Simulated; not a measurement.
# Si4Fe2I4, a composed functional: a self-consistent calculation at fixed positions

Program: an electronic-structure code (development build), plane waves with its own PAW datasets. The cell is a known structure type with other elements put in, at an estimated volume. It was generated, and needn't be a real material.

## Input

Lengths are in Å, energies in eV and positions fractional. Keys for the starting density, mixing and convergence are left out.

```yaml
crystal:
  lattice:
    - [0.0, 4.618095, 0.0]
    - [5.876341, -2.309047, 0.0]
    - [-0.502887, 2.309047, -9.758131]
  atoms:
    - { symbol: Si, position: [0.3509, 0.265, 0.5632] }
    - { symbol: Si, position: [0.6491, 0.735, 0.4368] }
    - { symbol: Fe, position: [0.2727, 0.9178, 0.3724] }
    - { symbol: Fe, position: [0.7273, 0.0822, 0.6276] }
    - { symbol: I, position: [0.99825, 0.67044, 0.67394] }
    - { symbol: I, position: [0.00175, 0.32956, 0.32606] }
    - { symbol: I, position: [0.18904, 0.26976, 0.89168] }
    - { symbol: I, position: [0.81096, 0.73024, 0.10832] }
    - { symbol: Si, position: [0.497, 0.8706, 0.8766] }
    - { symbol: Si, position: [0.503, 0.1294, 0.1234] }
kpoints:
  mp_grid: { grid: [4, 3, 2], shift: [0.0, 0.5, 0.0] }
magnetization:
  spin_polarized: false
scf:
  occupations: { method: fermi_dirac, width: 0.1169 }
  lower_state_search: "off"
hamiltonian:
  pseudopotentials: { kind: paw }
  xc: { exchange: b88, correlation: pbe }
basis:
  ecutwfc: 420
```

## Result

- Free energy: -41660.7402 eV per cell, -4166.0740 eV per atom (its zero depends on the PAW datasets)
- Energy extrapolated to zero smearing: -41660.4157 eV per cell
- Valence electrons: 116
- k-points at the start of the run: 14
- Spin: not polarised

Electrons near each atom are the smooth valence density's integral over a sphere (radii in Å: Si 1.40, Fe 1.40, I 1.40). The spheres may overlap, only waves up to 11 Å⁻¹ are summed, and the values aren't ionic charges.

| Atom | Electrons |
|---|---|
| Si 1 | 2.88 |
| Si 2 | 2.88 |
| Fe 3 | 15.17 |
| Fe 4 | 15.17 |
| I 5 | 14.99 |
| I 6 | 14.99 |
| I 7 | 15.00 |
| I 8 | 15.00 |
| Si 9 | 2.68 |
| Si 10 | 2.68 |

Long-wave Fourier components of the smooth valence density, as its integral over the cell times exp(-iG·r), in electrons:

| h k l | d, Å | Re | Im |
|---|---|---|---|
| 0 0 1 | 9.758 | -12.8 | 0.00 |
| 0 1 0 | 5.869 | 10.9 | 0.00 |
| 0 1 -1 | 5.147 | -15.9 | 0.00 |
| 0 1 1 | 4.919 | -5.61 | 0.00 |
| 0 0 2 | 4.879 | -7.41 | 0.00 |
| 1 0 0 | 4.214 | 24.9 | 0.00 |
| 1 -1 1 | 4.214 | 24.9 | 0.00 |
| 1 0 1 | 4.180 | -5.27 | 0.00 |
| 1 -1 0 | 4.180 | -5.26 | 0.00 |
| 0 1 -2 | 3.850 | -18.1 | 0.00 |
| 0 1 2 | 3.660 | 27.7 | 0.00 |
| 1 0 -1 | 3.617 | 1.56 | 0.00 |
| 1 -1 2 | 3.617 | 1.56 | 0.00 |
| 1 -1 -1 | 3.555 | 31.3 | 0.00 |

This state isn't known to be the ground state.
